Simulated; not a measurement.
# Sm6Pt6Mg6, PBE: a self-consistent calculation at fixed positions

Program: an electronic-structure code (development build), plane waves with its own PAW datasets. The cell is a slab in vacuum. It was generated, and needn't be a real material.

## Input

Lengths are in Å, energies in eV and positions fractional. Keys for the starting density, mixing and convergence are left out.

```yaml
crystal:
  lattice:
    - [7.3569, 0.0, 0.0]
    - [3.601669, 7.589891, 0.0]
    - [0.0, 0.0, 17.839973]
  atoms:
    - { symbol: Sm, position: [0.40629, 0.533177, 0.047142] }
    - { symbol: Sm, position: [0.610355, 0.211972, 0.230935] }
    - { symbol: Sm, position: [0.676006, 0.795786, 0.121024] }
    - { symbol: Sm, position: [0.795296, 0.469842, 0.327617] }
    - { symbol: Sm, position: [0.027642, 0.364122, 0.017685] }
    - { symbol: Sm, position: [0.150888, 0.100683, 0.185726] }
    - { symbol: Pt, position: [0.090305, 0.80999, 0.118464] }
    - { symbol: Pt, position: [0.196787, 0.523136, 0.313647] }
    - { symbol: Mg, position: [0.802205, 0.108972, 0.065485] }
    - { symbol: Mg, position: [0.916419, 0.836471, 0.272935] }
    - { symbol: Mg, position: [0.228706, 0.944332, 0.029528] }
    - { symbol: Mg, position: [0.399595, 0.644146, 0.22116] }
    - { symbol: Mg, position: [0.127473, 0.458834, 0.180188] }
    - { symbol: Mg, position: [0.2458, 0.177397, 0.364507] }
    - { symbol: Pt, position: [0.400831, 0.164188, 0.097363] }
    - { symbol: Pt, position: [0.50073, 0.871954, 0.270623] }
    - { symbol: Pt, position: [0.788503, 0.398735, 0.15518] }
    - { symbol: Pt, position: [0.892254, 0.121535, 0.344473] }
kpoints:
  mp_grid: { grid: [3, 3, 1], shift: [0.5, 0.0, 0.0] }
magnetization:
  spin_polarized: false
scf:
  occupations: { method: fermi_dirac }
  lower_state_search: "off"
hamiltonian:
  pseudopotentials: { kind: paw }
  xc: pbe
basis:
  ecutwfc: 420
```

## Result

- Free energy: -136127.2012 eV per cell, -7562.6223 eV per atom (its zero depends on the PAW datasets)
- Energy extrapolated to zero smearing: -136124.6675 eV per cell
- Valence electrons: 264
- k-points at the start of the run: 5
- Spin: not polarised

Electrons near each atom are the smooth valence density's integral over a sphere (radii in Å: Sm 1.40, Pt 1.40, Mg 1.40). The spheres may overlap, only waves up to 11 Å⁻¹ are summed, and the values aren't ionic charges.

| Atom | Electrons |
|---|---|
| Sm 1 | 13.74 |
| Sm 2 | 13.80 |
| Sm 3 | 13.72 |
| Sm 4 | 13.72 |
| Sm 5 | 13.75 |
| Sm 6 | 13.90 |
| Pt 7 | 17.07 |
| Pt 8 | 16.91 |
| Mg 9 | 9.03 |
| Mg 10 | 9.01 |
| Mg 11 | 9.18 |
| Mg 12 | 9.20 |
| Mg 13 | 9.18 |
| Mg 14 | 8.81 |
| Pt 15 | 17.07 |
| Pt 16 | 16.94 |
| Pt 17 | 17.05 |
| Pt 18 | 16.96 |

Long-wave Fourier components of the smooth valence density, as the integral over the cell of the density times exp(-iG·r), in electrons:

| h k l | d, Å | Re | Im |
|---|---|---|---|
| 0 0 1 | 17.840 | 77.7 | -188 |
| 0 0 2 | 8.920 | -49.3 | -53.6 |
| 0 1 0 | 7.590 | 0.45 | -22.9 |
| 0 1 1 | 6.984 | -9.84 | -3.03 |
| 0 1 -1 | 6.984 | 12.1 | 0.73 |
| 1 0 0 | 6.646 | 14.6 | -11.4 |
| 1 1 0 | 6.594 | 4.61 | -13.0 |
| 1 0 1 | 6.228 | -3.34 | -20.7 |
| 1 0 -1 | 6.228 | -3.64 | -8.02 |
| 1 1 1 | 6.185 | -3.20 | -5.95 |
| 1 1 -1 | 6.185 | 7.95 | -1.20 |
| 0 0 3 | 5.947 | 23.5 | -20.4 |
| 0 1 2 | 5.780 | 7.67 | -15.5 |
| 0 1 -2 | 5.780 | -7.09 | -0.96 |

This state isn't known to be the ground state. Spin polarisation was switched off, and a magnetic state may lie much lower.
